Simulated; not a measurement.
# Se2CdTl, a composed functional: a self-consistent calculation at fixed positions

Program: an electronic-structure code (development build), plane waves with its own PAW datasets. The cell is a known structure type with other elements put in, then strained and with its atoms displaced. It was generated, and needn't be a real material.

## Input

Lengths are in Å, energies in eV and positions fractional. Keys for the starting density, mixing and convergence are left out.

```yaml
crystal:
  lattice:
    - [2.073254, 3.609551, -0.011884]
    - [-2.092799, 3.620835, -0.020571]
    - [0.021763, -2.443018, 7.289823]
  atoms:
    - { symbol: Se, position: [0.271062, 0.213962, 0.697545] }
    - { symbol: Se, position: [0.751054, 0.700205, 0.25381] }
    - { symbol: Cd, position: [0.491912, 0.479058, 0.442674] }
    - { symbol: Tl, position: [0.07061, 0.956354, 0.010027] }
kpoints:
  mp_grid: { grid: [5, 5, 3], shift: [0.0, 0.0, 0.5] }
magnetization:
  spin_polarized: false
scf:
  occupations: { method: fermi_dirac }
  lower_state_search: "off"
hamiltonian:
  pseudopotentials: { kind: paw }
  xc: { exchange: r2scan, correlation: pbe }
basis:
  ecutwfc: 500
```

## Result

- Free energy: -30681.4370 eV per cell, -7670.3592 eV per atom (its zero depends on the PAW datasets)
- Energy extrapolated to zero smearing: -30681.4116 eV per cell
- Valence electrons: 65
- k-points at the start of the run: 38
- Spin: not polarised

Electrons near each atom are the smooth valence density's integral over a sphere (radii in Å: Se 1.40, Cd 1.40, Tl 1.40). The spheres may overlap, only waves up to 11 Å⁻¹ are summed, and the values aren't ionic charges.

| Atom | Electrons |
|---|---|
| Se 1 | 14.85 |
| Se 2 | 15.08 |
| Cd 3 | 18.55 |
| Tl 4 | 11.13 |

Long-wave Fourier components of the smooth valence density, as its integral over the cell times exp(-iG·r), in electrons:

| h k l | d, Å | Re | Im |
|---|---|---|---|
| 0 0 1 | 7.279 | -11.0 | -7.90 |
| 0 0 2 | 3.639 | -2.43 | 1.96 |
| 1 1 -1 | 3.572 | 0.21 | 2.07 |
| 0 1 0 | 3.565 | -7.92 | -0.01 |
| 1 0 0 | 3.553 | -8.99 | -4.06 |
| 0 1 -1 | 3.443 | -1.32 | -3.41 |
| 1 1 0 | 3.423 | -0.97 | -3.35 |
| 1 0 -1 | 3.421 | -1.24 | -2.28 |
| 1 1 -2 | 3.027 | 38.1 | -9.28 |
| 1 0 1 | 3.005 | 39.9 | 3.85 |
| 0 1 1 | 3.005 | 38.3 | 16.7 |
| 0 1 -2 | 2.797 | 3.27 | 9.32 |
| 1 0 -2 | 2.780 | 3.83 | 2.86 |
| 1 1 1 | 2.773 | -3.38 | -7.51 |

This state isn't known to be the ground state.
